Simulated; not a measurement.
# Ir4Eu6, a composed functional: a self-consistent calculation at fixed positions

Program: an electronic-structure code (development build), plane waves with its own PAW datasets. The cell is a crystal's, with a point defect. It was generated, and needn't be a real material.

## Input

Lengths are in Å, energies in eV and positions fractional. Keys for the starting density, mixing and convergence are left out.

```yaml
crystal:
  lattice:
    - [4.248636, 4.292496, -0.03942]
    - [4.388817, -4.435797, 0.038321]
    - [2.747629, 0.029566, -8.299216]
  atoms:
    - { symbol: Ir, position: [0.178021, 0.834999, 0.740082] }
    - { symbol: Eu, position: [0.812508, 0.174735, 0.25053] }
    - { symbol: Eu, position: [0.33729, 0.262018, 0.97772] }
    - { symbol: Eu, position: [0.741825, 0.655551, 0.541952] }
    - { symbol: Eu, position: [0.661952, 0.755455, 0.025627] }
    - { symbol: Eu, position: [0.231663, 0.340217, 0.479543] }
    - { symbol: Ir, position: [0.703237, 0.110041, 0.659494] }
    - { symbol: Eu, position: [0.878281, 0.313885, 0.847737] }
    - { symbol: Ir, position: [0.302206, 0.878793, 0.335784] }
    - { symbol: Ir, position: [0.113376, 0.682991, 0.161401] }
kpoints:
  mp_grid: { grid: [3, 3, 2], shift: [0.0, 0.0, 0.0] }
magnetization:
  spin_polarized: false
scf:
  occupations: { method: fermi_dirac }
  lower_state_search: "off"
hamiltonian:
  pseudopotentials: { kind: paw }
  xc:
    exchange: { pbe: { weight: 1.0, kappa: 0.883, mu: 0.1445 } }
    correlation: { pbe: { weight: 1.0, beta: 0.0427 } }
basis:
  ecutwfc: 420
```

## Result

- Free energy: -99465.1661 eV per cell, -9946.5166 eV per atom (its zero depends on the PAW datasets)
- Energy extrapolated to zero smearing: -99462.5992 eV per cell
- Valence electrons: 170
- k-points at the start of the run: 10
- Spin: not polarised

Electrons near each atom are the smooth valence density's integral over a sphere (radii in Å: Ir 1.40, Eu 1.40). The spheres may overlap, only waves up to 11 Å⁻¹ are summed, and the values aren't ionic charges.

| Atom | Electrons |
|---|---|
| Ir 1 | 15.40 |
| Eu 2 | 14.68 |
| Eu 3 | 14.71 |
| Eu 4 | 14.65 |
| Eu 5 | 14.66 |
| Eu 6 | 14.64 |
| Ir 7 | 15.69 |
| Eu 8 | 14.95 |
| Ir 9 | 15.64 |
| Ir 10 | 15.64 |

Long-wave Fourier components of the smooth valence density, as its integral over the cell times exp(-iG·r), in electrons:

| h k l | d, Å | Re | Im |
|---|---|---|---|
| 0 0 1 | 8.298 | -0.05 | 1.08 |
| 0 1 0 | 6.085 | 8.37 | 0.99 |
| 1 0 0 | 5.867 | 10.4 | 0.24 |
| 0 1 1 | 5.524 | 9.07 | -0.04 |
| 1 0 1 | 5.437 | -14.8 | 1.28 |
| 0 1 -1 | 4.459 | -15.5 | -1.47 |
| 1 -1 0 | 4.362 | -19.6 | 1.75 |
| 1 0 -1 | 4.330 | 14.5 | 0.85 |
| 1 1 1 | 4.242 | 0.63 | 2.52 |
| 0 0 2 | 4.149 | -0.58 | -5.46 |
| 1 1 0 | 4.098 | 2.11 | 0.05 |
| 1 -1 1 | 3.890 | 5.42 | 2.90 |
| 0 1 2 | 3.847 | -6.88 | -3.42 |
| 1 0 2 | 3.845 | -4.77 | -0.14 |

This state isn't known to be the ground state.
